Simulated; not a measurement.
# NaO3Fe2, PBE: a self-consistent calculation at fixed positions

Program: an electronic-structure code (development build), plane waves with its own PAW datasets. The cell matches entry 1529899 of the Crystallography Open Database, at 0.983 times its volume per atom.

## Input

Lengths are in Å, energies in eV and positions fractional. Keys for the starting density, mixing and convergence are left out.

```yaml
crystal:
  lattice:
    - [3.0298, 0.0, 0.0]
    - [-1.5149, 2.623885, 0.0]
    - [0.0, 0.0, 7.734095]
  atoms:
    - { symbol: Na, position: [0.0, 0.0, 0.5] }
    - { symbol: O, position: [0.33333, 0.66667, 0.665] }
    - { symbol: O, position: [0.66667, 0.33333, 0.335] }
    - { symbol: O, position: [0.0, 0.0, 0.0] }
    - { symbol: Fe, position: [0.33333, 0.66667, 0.1647] }
    - { symbol: Fe, position: [0.66667, 0.33333, 0.8353] }
kpoints:
  mp_grid: { grid: [7, 7, 3], shift: [0.0, 0.0, 0.0] }
magnetization:
  spin_polarized: false
scf:
  occupations: { method: fermi_dirac, width: 0.0244 }
  lower_state_search: "off"
hamiltonian:
  pseudopotentials: { kind: paw }
  xc: pbe
basis:
  ecutwfc: 420
```

## Result

- Free energy: -12145.9653 eV per cell, -2024.3276 eV per atom (its zero depends on the PAW datasets)
- Energy extrapolated to zero smearing: -12145.9496 eV per cell
- Valence electrons: 59
- k-points at the start of the run: 20
- Spin: not polarised

Electrons near each atom are the smooth valence density's integral over a sphere (radii in Å: Na 1.40, O 0.95, Fe 1.40). The spheres may overlap, only waves up to 11 Å⁻¹ are summed, and the values aren't ionic charges.

| Atom | Electrons |
|---|---|
| Na 1 | 8.97 |
| O 2 | 5.56 |
| O 3 | 5.56 |
| O 4 | 5.62 |
| Fe 5 | 15.47 |
| Fe 6 | 15.47 |

Long-wave Fourier components of the smooth valence density, as its integral over the cell times exp(-iG·r), in electrons:

| h k l | d, Å | Re | Im |
|---|---|---|---|
| 0 0 1 | 7.734 | 6.70 | 0.00 |
| 0 0 2 | 3.867 | -4.79 | 0.00 |
| 0 1 0 | 2.624 | -4.21 | 0.00 |
| 1 0 0 | 2.624 | -4.21 | 0.00 |
| 1 -1 0 | 2.624 | -4.21 | 0.00 |
| 0 0 3 | 2.578 | -15.1 | 0.00 |
| 0 1 1 | 2.485 | 3.79 | 0.00 |
| 0 1 -1 | 2.485 | -14.8 | 0.00 |
| 1 0 1 | 2.485 | -14.8 | 0.00 |
| 1 0 -1 | 2.485 | 3.79 | 0.00 |
| 1 -1 1 | 2.485 | 3.79 | 0.00 |
| 1 -1 -1 | 2.485 | -14.8 | 0.00 |
| 0 1 2 | 2.171 | 33.7 | 0.00 |
| 0 1 -2 | 2.171 | -3.97 | 0.00 |

This state isn't known to be the ground state.
